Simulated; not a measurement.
# BSH3, PBE: a self-consistent calculation at fixed positions

Program: an electronic-structure code (development build), plane waves with its own PAW datasets. The system is an isolated atom, molecule or cluster in a periodic box.

## Input

Lengths are in Å, energies in eV and positions fractional. Keys for the starting density, mixing and convergence are left out.

```yaml
crystal:
  lattice:
    - [12.396372, 0.0, 0.0]
    - [0.0, 10.244101, 0.0]
    - [0.0, 0.0, 11.92348]
  atoms:
    - { symbol: B, position: [0.468319802, 0.490850043, 0.464230168], spin: 0.39 }
    - { symbol: S, position: [0.533029686, 0.471043861, 0.609186559], spin: 0.5 }
    - { symbol: H, position: [0.379869593, 0.526888487, 0.459135276] }
    - { symbol: H, position: [0.513624218, 0.453229079, 0.390813441] }
    - { symbol: H, position: [0.620130407, 0.546770921, 0.590079364] }
kpoints:
  mp_grid: { grid: [1, 1, 1], shift: [0.0, 0.0, 0.0] }
magnetization:
  spin_polarized: true
scf:
  occupations: { method: fermi_dirac }
  lower_state_search: "off"
hamiltonian:
  pseudopotentials: { kind: paw }
  xc: pbe
basis:
  ecutwfc: 420
total_charge: -1
```

## Result

- Free energy: -1106.9940 eV per cell, -221.3988 eV per atom (its zero depends on the PAW datasets)
- Valence electrons: 13
- Spin: collinear
- Total spin moment of the cell: about 0.6 μB

Electrons near each atom are the smooth valence density's integral over a sphere (radii in Å: B 1.15, S 1.32, H 0.66). The spheres may overlap, only waves up to 11 Å⁻¹ are summed, and the values aren't ionic charges. The spin moments are the program's own, from other spheres that don't overlap.

| Atom | Electrons | Spin moment, μB |
|---|---|---|
| B 1 | 3.27 | 0.05 |
| S 2 | 5.57 | 0.00 |
| H 3 | 0.82 | -0.01 |
| H 4 | 0.86 | 0.00 |
| H 5 | 0.76 | 0.02 |

Long-wave Fourier components of the smooth valence density, as its integral over the cell times exp(-iG·r), in electrons:

| h k l | d, Å | Re | Im |
|---|---|---|---|
| 1 0 0 | 12.396 | -11.2 | 0.65 |
| 0 0 1 | 11.924 | -10.1 | 2.68 |
| 0 1 0 | 10.244 | -11.5 | -1.08 |
| 1 0 1 | 8.594 | 7.71 | -2.66 |
| 1 0 -1 | 8.594 | 10.4 | 2.17 |
| 1 1 0 | 7.897 | 10.5 | 0.56 |
| 1 -1 0 | 7.897 | 10.2 | -1.64 |
| 0 1 1 | 7.770 | 9.57 | -1.62 |
| 0 1 -1 | 7.770 | 8.94 | 3.20 |
| 1 1 1 | 6.584 | -7.48 | 1.60 |
| 1 1 -1 | 6.584 | -9.30 | -2.80 |
| 1 -1 1 | 6.584 | -6.60 | 3.14 |
| 1 -1 -1 | 6.584 | -9.62 | -1.13 |
| 2 0 0 | 6.198 | 8.13 | -1.11 |

This state isn't known to be the ground state.
